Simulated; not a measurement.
# Au, a composed functional: a self-consistent calculation at fixed positions

Program: an electronic-structure code (development build), plane waves with its own PAW datasets. The cell is a known structure type with other elements put in, then strained and with its atoms displaced. It was generated, and needn't be a real material.

## Input

Lengths are in Å, energies in eV and positions fractional. Keys for the starting density, mixing and convergence are left out.

```yaml
crystal:
  lattice:
    - [-1.701058, 1.707176, 1.681936]
    - [1.719442, -1.704483, 1.697627]
    - [1.69902, 1.702445, -1.679243]
  atoms:
    - { symbol: Au, position: [0.996361, 0.024499, 0.93583] }
kpoints:
  mp_grid: { grid: [7, 7, 7], shift: [0.0, 0.5, 0.5] }
magnetization:
  spin_polarized: false
scf:
  occupations: { method: fermi_dirac }
  lower_state_search: "off"
hamiltonian:
  pseudopotentials: { kind: paw }
  xc: { exchange: rpbe, correlation: none }
basis:
  ecutwfc: 420
```

## Result

- Free energy: -13031.1661 eV per cell, -13031.1661 eV per atom (its zero depends on the PAW datasets)
- Energy extrapolated to zero smearing: -13031.1595 eV per cell
- Valence electrons: 19
- k-points at the start of the run: 172
- Spin: not polarised

Electrons near each atom are the smooth valence density's integral over a sphere (radii in Å: Au 1.40). The spheres may overlap, only waves up to 11 Å⁻¹ are summed, and the values aren't ionic charges.

| Atom | Electrons |
|---|---|
| Au 1 | 17.72 |

Long-wave Fourier components of the smooth valence density, as its integral over the cell times exp(-iG·r), in electrons:

| h k l | d, Å | Re | Im |
|---|---|---|---|
| 0 1 0 | 2.416 | 9.20 | -1.43 |
| 1 -1 0 | 2.416 | 9.16 | 1.64 |
| 0 0 1 | 2.413 | 8.55 | 3.65 |
| 1 0 0 | 2.402 | 9.23 | 0.21 |
| 0 1 -1 | 2.398 | 7.83 | -4.88 |
| 1 0 -1 | 2.390 | 8.53 | -3.41 |
| 1 -1 -1 | 1.709 | 5.09 | -1.17 |
| 1 -1 1 | 1.705 | 4.35 | 2.85 |
| 1 1 -1 | 1.690 | 4.39 | -2.60 |
| 1 -2 0 | 1.397 | 2.88 | 0.99 |
| 0 1 1 | 1.397 | 2.95 | 0.75 |
| 1 0 1 | 1.393 | 2.75 | 1.25 |
| 1 -2 1 | 1.393 | 2.24 | 2.02 |
| 1 1 0 | 1.390 | 2.96 | -0.39 |

This state isn't known to be the ground state.
